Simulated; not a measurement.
# SmS2Na, PBE with spin-orbit coupling: a self-consistent calculation at fixed positions

Program: an electronic-structure code (development build), plane waves with its own PAW datasets. The cell is a known structure type with other elements put in, at an estimated volume. It was generated, and needn't be a real material.

## Input

Lengths are in Å, energies in eV and positions fractional. Keys for the starting density, mixing and convergence are left out.

```yaml
crystal:
  lattice:
    - [2.029837, 3.515779, 0.0]
    - [-2.029837, 3.515779, 0.0]
    - [0.0, -2.34385, 6.788404]
  atoms:
    - { symbol: Sm, position: [0.0, 0.0, 0.0], spin: 5, spin_axis: [0.5, 0.86603, 0.0] }
    - { symbol: S, position: [0.25749, 0.25749, 0.77247] }
    - { symbol: S, position: [0.74251, 0.74251, 0.22753] }
    - { symbol: Na, position: [0.5, 0.5, 0.5] }
kpoints:
  mp_grid: { grid: [5, 5, 3], shift: [0.5, 0.5, 0.0] }
magnetization:
  noncollinear: true
  spin_orbit: true
scf:
  occupations: { method: fermi_dirac, width: 0.0997 }
hamiltonian:
  pseudopotentials: { kind: paw_fr }
  xc: pbe
basis:
  ecutwfc: 420
```

## Result

- Free energy: -11550.4189 eV per cell, -2887.6047 eV per atom (its zero depends on the PAW datasets)
- Energy extrapolated to zero smearing: -11550.3186 eV per cell
- Valence electrons: 37
- k-points at the start of the run: 38
- Spin: spinor wavefunctions
- Total spin moment of the cell: about (3.9, 2.2, 2.1) μB

Electrons near each atom are the smooth valence density's integral over a sphere (radii in Å: Sm 1.40, S 1.32, Na 1.40). The spheres may overlap, only waves up to 11 Å⁻¹ are summed, and the values aren't ionic charges. The spin moments are the program's own, under a smooth weight round each atom that overlaps its neighbours', so an atom can show some of a neighbour's spin and they needn't add up to the total.

| Atom | Electrons | Spin moment (x, y, z), μB |
|---|---|---|
| Sm 1 | 13.67 | 3.87, 2.24, 2.08 |
| S 2 | 5.35 | -0.08, -0.05, -0.04 |
| S 3 | 5.35 | -0.08, -0.05, -0.04 |
| Na 4 | 8.22 | -0.01, 0.00, 0.00 |

Long-wave Fourier components of the smooth valence density, as its integral over the cell times exp(-iG·r), in electrons:

| h k l | d, Å | Re | Im |
|---|---|---|---|
| 0 0 1 | 6.788 | 6.97 | 0.00 |
| 0 1 0 | 3.465 | 2.46 | 0.00 |
| 1 0 0 | 3.465 | 2.45 | 0.00 |
| 1 1 -1 | 3.465 | 2.46 | 0.00 |
| 0 0 2 | 3.394 | 10.4 | 0.00 |
| 0 1 -1 | 3.323 | 10.1 | 0.00 |
| 1 0 -1 | 3.323 | 10.1 | 0.00 |
| 1 1 0 | 3.323 | 10.1 | 0.00 |
| 0 1 1 | 2.893 | 19.8 | 0.00 |
| 1 0 1 | 2.893 | 19.9 | 0.00 |
| 1 1 -2 | 2.893 | 19.8 | 0.00 |
| 1 1 1 | 2.661 | 0.33 | 0.00 |
| 0 1 -2 | 2.661 | 0.33 | 0.00 |
| 1 0 -2 | 2.661 | 0.33 | 0.00 |

This state isn't known to be the ground state. An open f shell has many self-consistent states, and a run often ends in a higher one.
